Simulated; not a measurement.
# Sn3NiSr, r2SCAN: a self-consistent calculation at fixed positions

Program: an electronic-structure code (development build), plane waves with its own PAW datasets. The cell is strained, with displaced atoms. It was generated, and needn't be a real material.

## Input

Lengths are in Å, energies in eV and positions fractional. Keys for the starting density, mixing and convergence are left out.

```yaml
crystal:
  lattice:
    - [0.053749, 4.558263, 0.021178]
    - [4.633481, 0.053749, -0.138896]
    - [2.503023, 2.2817, -5.603725]
  atoms:
    - { symbol: Sn, position: [0.702287, 0.256222, 0.514922] }
    - { symbol: Sn, position: [0.28536, 0.776592, 0.485127] }
    - { symbol: Sn, position: [0.472846, 0.450072, 0.125903] }
    - { symbol: Ni, position: [0.675558, 0.702271, 0.668079] }
    - { symbol: Sr, position: [0.999467, 0.007711, 0.006789] }
kpoints:
  mp_grid: { grid: [4, 4, 3], shift: [0.5, 0.5, 0.0] }
magnetization:
  spin_polarized: true
  magnetic_field: -28.16
scf:
  occupations: { method: fermi_dirac, width: 0.0105 }
hamiltonian:
  pseudopotentials: { kind: paw }
  xc: r2scan
basis:
  ecutwfc: 500
```

## Result

- Free energy: -27517.8752 eV per cell, -5503.5750 eV per atom (its zero depends on the PAW datasets)
- Energy extrapolated to zero smearing: -27517.8748 eV per cell
- Valence electrons: 70
- k-points at the start of the run: 24
- Spin: collinear
- Total spin moment of the cell: about -0.1 μB

Electrons near each atom are the smooth valence density's integral over a sphere (radii in Å: Sn 1.40, Ni 1.38, Sr 1.40). The spheres may overlap, only waves up to 11 Å⁻¹ are summed, and the values aren't ionic charges. The spin moments are the program's own, from other spheres that don't overlap.

| Atom | Electrons | Spin moment, μB |
|---|---|---|
| Sn 1 | 12.41 | 0.00 |
| Sn 2 | 12.39 | 0.00 |
| Sn 3 | 12.39 | -0.01 |
| Ni 4 | 17.95 | -0.04 |
| Sr 5 | 8.07 | 0.00 |

Long-wave Fourier components of the smooth valence density, as the integral over the cell of the density times exp(-iG·r), in electrons:

| h k l | d, Å | Re | Im |
|---|---|---|---|
| 0 0 1 | 5.537 | -15.5 | 5.75 |
| 0 1 1 | 4.361 | -13.1 | -7.27 |
| 1 0 0 | 4.229 | -16.2 | 12.0 |
| 1 0 1 | 4.199 | -7.31 | -7.09 |
| 0 1 0 | 4.182 | -6.82 | 11.3 |
| 1 1 1 | 3.286 | 9.97 | -6.06 |
| 1 -1 0 | 3.209 | 10.6 | -1.00 |
| 0 1 2 | 2.972 | 13.4 | 4.09 |
| 1 0 -1 | 2.883 | 18.7 | -6.70 |
| 1 1 2 | 2.870 | 20.4 | 4.49 |
| 1 0 2 | 2.854 | 15.3 | 6.38 |
| 1 -1 -1 | 2.836 | 20.7 | -5.32 |
| 0 1 -1 | 2.806 | 11.3 | -9.51 |
| 1 1 0 | 2.784 | 15.8 | -6.67 |

This state isn't known to be the ground state.
